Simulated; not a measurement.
# Ga18N17C, r2SCAN: a self-consistent calculation at fixed positions

Program: an electronic-structure code (development build), plane waves with its own PAW datasets. The cell is a crystal's, with a point defect. It was generated, and needn't be a real material.

## Input

Lengths are in Å, energies in eV and positions fractional. Keys for the starting density, mixing and convergence are left out.

```yaml
crystal:
  lattice:
    - [9.67463905, 0.0, 0.0]
    - [-4.83731953, 8.37848319, 0.0]
    - [0.0, 0.0, 5.20818069]
  atoms:
    - { symbol: Ga, position: [0.111111111, 0.888888889, 0.0] }
    - { symbol: Ga, position: [0.111111111, 0.222222222, 0.0] }
    - { symbol: Ga, position: [0.111111111, 0.555555556, 0.0] }
    - { symbol: Ga, position: [0.444444444, 0.888888889, 0.0] }
    - { symbol: Ga, position: [0.444444444, 0.222222222, 0.0] }
    - { symbol: Ga, position: [0.444444444, 0.555555556, 0.0] }
    - { symbol: Ga, position: [0.777777778, 0.888888889, 0.0] }
    - { symbol: Ga, position: [0.777777778, 0.222222222, 0.0] }
    - { symbol: Ga, position: [0.777777778, 0.555555556, 0.0] }
    - { symbol: Ga, position: [0.222222222, 0.777777778, 0.5] }
    - { symbol: Ga, position: [0.222222222, 0.111111111, 0.5] }
    - { symbol: Ga, position: [0.222222222, 0.444444444, 0.5] }
    - { symbol: Ga, position: [0.555555556, 0.777777778, 0.5] }
    - { symbol: Ga, position: [0.555555556, 0.111111111, 0.5] }
    - { symbol: Ga, position: [0.555555556, 0.444444444, 0.5] }
    - { symbol: Ga, position: [0.888888889, 0.777777778, 0.5] }
    - { symbol: Ga, position: [0.888888889, 0.111111111, 0.5] }
    - { symbol: Ga, position: [0.888888889, 0.444444444, 0.5] }
    - { symbol: "N", position: [0.111111111, 0.888888889, 0.379] }
    - { symbol: "N", position: [0.111111111, 0.222222222, 0.379] }
    - { symbol: "N", position: [0.111111111, 0.555555556, 0.379] }
    - { symbol: "N", position: [0.444444444, 0.888888889, 0.379] }
    - { symbol: "N", position: [0.444444444, 0.222222222, 0.379] }
    - { symbol: "N", position: [0.444444444, 0.555555556, 0.379] }
    - { symbol: "N", position: [0.777777778, 0.888888889, 0.379] }
    - { symbol: "N", position: [0.777777778, 0.222222222, 0.379] }
    - { symbol: "N", position: [0.777777778, 0.555555556, 0.379] }
    - { symbol: "N", position: [0.222222222, 0.777777778, 0.879] }
    - { symbol: "N", position: [0.222222222, 0.111111111, 0.879] }
    - { symbol: "N", position: [0.222222222, 0.444444444, 0.879] }
    - { symbol: "N", position: [0.555555556, 0.777777778, 0.879] }
    - { symbol: "N", position: [0.555555556, 0.111111111, 0.879] }
    - { symbol: "N", position: [0.555555556, 0.444444444, 0.879] }
    - { symbol: "N", position: [0.888888889, 0.777777778, 0.879] }
    - { symbol: "N", position: [0.888888889, 0.111111111, 0.879] }
    - { symbol: C, position: [0.888888889, 0.444444444, 0.879], spin: 1.0 }
kpoints:
  mp_grid: { grid: [2, 2, 4], shift: [0.0, 0.0, 0.5] }
magnetization:
  spin_polarized: true
scf:
  occupations: { method: fermi_dirac, width: 0.0302 }
hamiltonian:
  pseudopotentials: { kind: paw }
  xc: r2scan
basis:
  ecutwfc: 500
```

## Result

- Free energy: -75037.7901 eV per cell, -2084.3831 eV per atom (its zero depends on the PAW datasets)
- Energy extrapolated to zero smearing: -75037.7812 eV per cell
- Valence electrons: 323
- k-points at the start of the run: 4
- Spin: collinear

Electrons near each atom are the smooth valence density's integral over a sphere (radii in Å: Ga 1.40, N 1.02, C 1.06). The spheres may overlap, only waves up to 11 Å⁻¹ are summed, and the values aren't ionic charges. The spin moments are the program's own, from other spheres that don't overlap.

| Atom | Electrons | Spin moment, μB |
|---|---|---|
| Ga 1 | 12.82 | 0.00 |
| Ga 2 | 12.82 | 0.00 |
| Ga 3 | 12.87 | 0.01 |
| Ga 4 | 12.83 | 0.00 |
| Ga 5 | 12.82 | 0.00 |
| Ga 6 | 12.83 | 0.00 |
| Ga 7 | 12.83 | 0.00 |
| Ga 8 | 12.87 | 0.01 |
| Ga 9 | 12.87 | 0.01 |
| Ga 10 | 12.82 | 0.00 |
| Ga 11 | 12.83 | 0.00 |
| Ga 12 | 12.82 | 0.00 |
| Ga 13 | 12.83 | 0.00 |
| Ga 14 | 12.82 | 0.00 |
| Ga 15 | 12.82 | 0.00 |
| Ga 16 | 12.82 | 0.00 |
| Ga 17 | 12.82 | 0.00 |
| Ga 18 | 12.86 | 0.01 |
| N 19 | 5.01 | 0.00 |
| N 20 | 5.01 | 0.00 |
| N 21 | 5.00 | 0.06 |
| N 22 | 5.00 | 0.01 |
| N 23 | 5.01 | 0.00 |
| N 24 | 5.00 | 0.01 |
| N 25 | 5.00 | 0.01 |
| N 26 | 5.00 | 0.06 |
| N 27 | 5.00 | 0.06 |
| N 28 | 5.00 | 0.04 |
| N 29 | 5.01 | 0.01 |
| N 30 | 5.00 | 0.04 |
| N 31 | 5.01 | 0.01 |
| N 32 | 5.00 | 0.04 |
| N 33 | 5.00 | 0.04 |
| N 34 | 5.00 | 0.04 |
| N 35 | 5.00 | 0.04 |
| C 36 | 3.94 | 0.23 |

Long-wave Fourier components of the smooth valence density, as its integral over the cell times exp(-iG·r), in electrons:

| h k l | d, Å | Re | Im |
|---|---|---|---|
| 0 1 0 | 8.379 | 0.89 | 0.32 |
| 1 0 0 | 8.379 | -0.72 | -0.61 |
| 1 -1 0 | 8.379 | 0.89 | 0.32 |
| 0 0 1 | 5.208 | -0.68 | -0.65 |
| 1 1 0 | 4.837 | 0.47 | 0.82 |
| 1 -2 0 | 4.837 | -0.95 | 0.00 |
| 2 -1 0 | 4.837 | 0.47 | 0.82 |
| 0 1 1 | 4.423 | 0.42 | 0.86 |
| 0 1 -1 | 4.423 | 0.88 | -0.38 |
| 1 0 1 | 4.423 | -0.11 | -0.95 |
| 1 0 -1 | 4.423 | -0.95 | 0.07 |
| 1 -1 1 | 4.423 | 0.42 | 0.86 |
| 1 -1 -1 | 4.423 | 0.88 | -0.38 |
| 0 2 0 | 4.189 | -0.73 | -0.62 |

This state isn't known to be the ground state.
